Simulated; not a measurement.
# Pt6Cd7N, r2SCAN: a self-consistent calculation at fixed positions

Program: an electronic-structure code (development build), plane waves with its own PAW datasets. The cell is a known structure type with other elements put in, at an estimated volume. It was generated, and needn't be a real material.

## Input

Lengths are in Å, energies in eV and positions fractional. Keys for the starting density, mixing and convergence are left out.

```yaml
crystal:
  lattice:
    - [0.0, 5.542927, 5.542927]
    - [5.542927, 0.0, 5.542927]
    - [5.542927, 5.542927, 0.0]
  atoms:
    - { symbol: Pt, position: [0.25, 0.25, 0.25] }
    - { symbol: Cd, position: [0.5, 0.0, 0.0] }
    - { symbol: Cd, position: [0.5, 0.0, 0.5] }
    - { symbol: Cd, position: [0.0, 0.5, 0.5] }
    - { symbol: Cd, position: [0.0, 0.5, 0.0] }
    - { symbol: Cd, position: [0.5, 0.5, 0.0] }
    - { symbol: Cd, position: [0.0, 0.0, 0.5] }
    - { symbol: Pt, position: [0.75, 0.75, 0.75] }
    - { symbol: Cd, position: [0.5, 0.5, 0.5] }
    - { symbol: Pt, position: [0.125, 0.125, 0.125] }
    - { symbol: Pt, position: [0.625, 0.125, 0.125] }
    - { symbol: Pt, position: [0.125, 0.125, 0.625] }
    - { symbol: Pt, position: [0.125, 0.625, 0.125] }
    - { symbol: "N", position: [0.0, 0.0, 0.0] }
kpoints:
  mp_grid: { grid: [3, 3, 3], shift: [0.0, 0.0, 0.0] }
magnetization:
  spin_polarized: false
scf:
  occupations: { method: fermi_dirac, width: 0.0549 }
  lower_state_search: "off"
hamiltonian:
  pseudopotentials: { kind: paw }
  xc: r2scan
basis:
  ecutwfc: 500
```

## Result

- Free energy: -133472.0243 eV per cell, -9533.7160 eV per atom (its zero depends on the PAW datasets)
- Energy extrapolated to zero smearing: -133471.9982 eV per cell
- Valence electrons: 253
- k-points at the start of the run: 4
- Spin: not polarised

Electrons near each atom are the smooth valence density's integral over a sphere (radii in Å: Pt 1.40, Cd 1.40, N 1.02). The spheres may overlap, only waves up to 11 Å⁻¹ are summed, and the values aren't ionic charges.

| Atom | Electrons |
|---|---|
| Pt 1 | 17.66 |
| Cd 2 | 19.05 |
| Cd 3 | 19.05 |
| Cd 4 | 19.05 |
| Cd 5 | 19.05 |
| Cd 6 | 19.05 |
| Cd 7 | 19.05 |
| Pt 8 | 16.92 |
| Cd 9 | 18.55 |
| Pt 10 | 17.35 |
| Pt 11 | 17.35 |
| Pt 12 | 17.35 |
| Pt 13 | 17.35 |
| N 14 | 4.42 |

Long-wave Fourier components of the smooth valence density, as its integral over the cell times exp(-iG·r), in electrons:

| h k l | d, Å | Re | Im |
|---|---|---|---|
| 0 0 1 | 6.400 | 9.25 | -22.5 |
| 0 1 0 | 6.400 | 9.25 | -22.5 |
| 1 0 0 | 6.400 | 9.25 | -22.5 |
| 1 1 1 | 6.400 | 9.25 | 22.5 |
| 0 1 1 | 5.543 | -43.9 | 0.00 |
| 1 0 1 | 5.543 | -43.9 | 0.00 |
| 1 1 0 | 5.543 | -43.9 | 0.00 |
| 0 1 -1 | 3.919 | 14.9 | 0.00 |
| 1 0 -1 | 3.919 | 14.9 | 0.00 |
| 1 1 2 | 3.919 | 14.9 | 0.00 |
| 1 -1 0 | 3.919 | 14.9 | 0.00 |
| 1 2 1 | 3.919 | 14.9 | 0.00 |
| 2 1 1 | 3.919 | 14.9 | 0.00 |
| 0 1 2 | 3.342 | -27.8 | -17.0 |

This state isn't known to be the ground state.
